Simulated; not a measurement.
# CrO2, a composed functional: a self-consistent calculation at fixed positions

Program: an electronic-structure code (development build), plane waves with its own PAW datasets. The system is an isolated atom, molecule or cluster in a periodic box.

## Input

Lengths are in Å, energies in eV and positions fractional. Keys for the starting density, mixing and convergence are left out.

```yaml
crystal:
  lattice:
    - [10.784793, 0.0, 0.0]
    - [0.0, 10.784793, 0.0]
    - [0.0, 0.0, 10.784793]
  atoms:
    - { symbol: Cr, position: [0.5, 0.5, 0.5], spin: 3 }
    - { symbol: O, position: [0.642722126, 0.5, 0.599010695] }
    - { symbol: O, position: [0.357277874, 0.5, 0.599010695] }
kpoints:
  mp_grid: { grid: [1, 1, 1], shift: [0.0, 0.0, 0.0] }
magnetization:
  spin_polarized: true
scf:
  occupations: { method: fermi_dirac }
hamiltonian:
  pseudopotentials: { kind: paw }
  xc: { exchange: r2scan, correlation: pbe }
basis:
  ecutwfc: 500
```

## Result

- Free energy: -4513.0552 eV per cell, -1504.3517 eV per atom (its zero depends on the PAW datasets)
- Energy extrapolated to zero smearing: -4513.0513 eV per cell
- Valence electrons: 26
- k-points at the start of the run: 1 (the crystal's symmetry wasn't imposed)
- Spin: collinear
- Total spin moment of the cell: about 2.0 μB

Electrons near each atom are the smooth valence density's integral over a sphere (radii in Å: Cr 1.40, O 0.95). The spheres may overlap, only waves up to 11 Å⁻¹ are summed, and the values aren't ionic charges. The spin moments are the program's own, from other spheres that don't overlap.

| Atom | Electrons | Spin moment, μB |
|---|---|---|
| Cr 1 | 13.32 | 2.60 |
| O 2 | 5.41 | -0.73 |
| O 3 | 5.41 | -0.73 |

Long-wave Fourier components of the smooth valence density, as its integral over the cell times exp(-iG·r), in electrons:

| h k l | d, Å | Re | Im |
|---|---|---|---|
| 0 0 1 | 10.785 | -22.9 | 7.33 |
| 0 1 0 | 10.785 | -25.2 | 0.04 |
| 1 0 0 | 10.785 | -20.5 | 0.00 |
| 0 1 1 | 7.626 | 22.2 | -7.16 |
| 0 1 -1 | 7.626 | 22.1 | 7.06 |
| 1 0 1 | 7.626 | 18.5 | -4.47 |
| 1 0 -1 | 7.626 | 18.5 | 4.47 |
| 1 1 0 | 7.626 | 19.9 | -0.02 |
| 1 -1 0 | 7.626 | 19.9 | 0.02 |
| 1 1 1 | 6.227 | -18.0 | 4.36 |
| 1 1 -1 | 6.227 | -17.9 | -4.32 |
| 1 -1 1 | 6.227 | -17.9 | 4.32 |
| 1 -1 -1 | 6.227 | -18.0 | -4.36 |
| 0 0 2 | 5.392 | 15.4 | -10.9 |

This state isn't known to be the ground state.
